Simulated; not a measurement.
# ZrSe4Ag2Cs2, a composed functional: a self-consistent calculation at fixed positions

Program: an electronic-structure code (development build), plane waves with its own PAW datasets. The cell is a known structure type with other elements put in, at an estimated volume. It was generated, and needn't be a real material.

## Input

Lengths are in Å, energies in eV and positions fractional. Keys for the starting density, mixing and convergence are left out.

```yaml
crystal:
  lattice:
    - [6.353313, 0.0, 0.0]
    - [3.176657, -7.401785, 0.0]
    - [0.0, 0.0, -6.363075]
  atoms:
    - { symbol: Zr, position: [0.0, 0.0, 0.0] }
    - { symbol: Se, position: [0.13618, 0.21242, 0.24098] }
    - { symbol: Se, position: [0.86382, 0.78758, 0.24098] }
    - { symbol: Se, position: [0.3486, 0.78758, 0.75902] }
    - { symbol: Se, position: [0.6514, 0.21242, 0.75902] }
    - { symbol: Ag, position: [0.0, 0.0, 0.5] }
    - { symbol: Ag, position: [0.5, 0.0, 0.0] }
    - { symbol: Cs, position: [0.5, 0.5, 0.2603] }
    - { symbol: Cs, position: [0.0, 0.5, 0.7397] }
kpoints:
  mp_grid: { grid: [3, 3, 3], shift: [0.0, 0.5, 0.5] }
magnetization:
  spin_polarized: false
scf:
  occupations: { method: methfessel_paxton, width: 0.0148 }
  lower_state_search: "off"
hamiltonian:
  pseudopotentials: { kind: paw }
  xc: { exchange: r2scan, correlation: pbe }
basis:
  ecutwfc: 500
```

## Result

- Free energy: -52693.4706 eV per cell, -5854.8301 eV per atom (its zero depends on the PAW datasets)
- Energy extrapolated to zero smearing: -52693.4706 eV per cell
- Valence electrons: 132
- k-points at the start of the run: 8
- Spin: not polarised

Electrons near each atom are the smooth valence density's integral over a sphere (radii in Å: Zr 1.40, Se 1.40, Ag 1.40, Cs 1.40). The spheres may overlap, only waves up to 11 Å⁻¹ are summed, and the values aren't ionic charges.

| Atom | Electrons |
|---|---|
| Zr 1 | 9.85 |
| Se 2 | 15.05 |
| Se 3 | 15.05 |
| Se 4 | 15.05 |
| Se 5 | 15.05 |
| Ag 6 | 17.99 |
| Ag 7 | 18.00 |
| Cs 8 | 6.69 |
| Cs 9 | 6.69 |

Long-wave Fourier components of the smooth valence density, as its integral over the cell times exp(-iG·r), in electrons:

| h k l | d, Å | Re | Im |
|---|---|---|---|
| 0 1 0 | 7.402 | 45.2 | 0.00 |
| 0 0 1 | 6.363 | 12.3 | 0.00 |
| 1 0 0 | 5.838 | 11.6 | 0.00 |
| 1 1 0 | 5.838 | 11.6 | 0.00 |
| 0 1 1 | 4.825 | 9.94 | 0.00 |
| 0 1 -1 | 4.825 | 9.94 | 0.00 |
| 1 1 1 | 4.302 | -22.5 | 22.5 |
| 1 1 -1 | 4.302 | -22.5 | -22.5 |
| 1 0 1 | 4.302 | -22.5 | -22.5 |
| 1 0 -1 | 4.302 | -22.5 | 22.5 |
| 1 2 0 | 3.897 | 6.26 | 0.00 |
| 1 -1 0 | 3.897 | 6.26 | 0.00 |
| 0 2 0 | 3.701 | 0.42 | 0.00 |
| 1 2 1 | 3.323 | -20.7 | 49.4 |

This state isn't known to be the ground state.
